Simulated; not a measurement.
# NaZn4Te3, PBE: a self-consistent calculation at fixed positions

Program: an electronic-structure code (development build), plane waves with its own PAW datasets. The cell is a known structure type with other elements put in, at an estimated volume. It was generated, and needn't be a real material.

## Input

Lengths are in Å, energies in eV and positions fractional. Keys for the starting density, mixing and convergence are left out.

```yaml
crystal:
  lattice:
    - [2.22942, 3.861462, 0.0]
    - [-2.22942, 3.861462, 0.0]
    - [0.0, -2.574308, 11.713712]
  atoms:
    - { symbol: Na, position: [0.5, 0.5, 0.5] }
    - { symbol: Zn, position: [0.09206, 0.09206, 0.27618] }
    - { symbol: Zn, position: [0.90794, 0.90794, 0.72382] }
    - { symbol: Zn, position: [0.3006, 0.3006, 0.9018] }
    - { symbol: Zn, position: [0.6994, 0.6994, 0.0982] }
    - { symbol: Te, position: [0.22599, 0.22599, 0.67797] }
    - { symbol: Te, position: [0.77401, 0.77401, 0.32203] }
    - { symbol: Te, position: [0.0, 0.0, 0.0] }
kpoints:
  mp_grid: { grid: [5, 5, 2], shift: [0.0, 0.0, 0.5] }
magnetization:
  spin_polarized: false
scf:
  occupations: { method: fermi_dirac }
  lower_state_search: "off"
hamiltonian:
  pseudopotentials: { kind: paw }
  xc: pbe
basis:
  ecutwfc: 420
```

## Result

- Free energy: -35702.8351 eV per cell, -4462.8544 eV per atom (its zero depends on the PAW datasets)
- Energy extrapolated to zero smearing: -35702.7559 eV per cell
- Valence electrons: 105
- k-points at the start of the run: 15
- Spin: not polarised

Electrons near each atom are the smooth valence density's integral over a sphere (radii in Å: Na 1.40, Zn 1.40, Te 1.40). The spheres may overlap, only waves up to 11 Å⁻¹ are summed, and the values aren't ionic charges.

| Atom | Electrons |
|---|---|
| Na 1 | 8.24 |
| Zn 2 | 11.23 |
| Zn 3 | 11.23 |
| Zn 4 | 11.18 |
| Zn 5 | 11.18 |
| Te 6 | 14.24 |
| Te 7 | 14.24 |
| Te 8 | 14.09 |

Long-wave Fourier components of the smooth valence density, as its integral over the cell times exp(-iG·r), in electrons:

| h k l | d, Å | Re | Im |
|---|---|---|---|
| 0 0 1 | 11.714 | 8.42 | 0.00 |
| 0 0 2 | 5.857 | -8.33 | 0.00 |
| 0 0 3 | 3.905 | 30.2 | 0.00 |
| 0 1 0 | 3.838 | 17.3 | 0.00 |
| 1 0 0 | 3.838 | 17.3 | 0.00 |
| 1 1 -1 | 3.838 | 17.3 | 0.00 |
| 0 1 -1 | 3.772 | -10.6 | 0.00 |
| 1 0 -1 | 3.772 | -10.6 | 0.00 |
| 1 1 0 | 3.772 | -10.6 | 0.00 |
| 0 1 1 | 3.535 | 28.3 | 0.00 |
| 1 0 1 | 3.535 | 28.3 | 0.00 |
| 1 1 -2 | 3.535 | 28.3 | 0.00 |
| 0 1 -2 | 3.384 | -17.7 | 0.00 |
| 1 0 -2 | 3.384 | -17.7 | 0.00 |

This state isn't known to be the ground state.
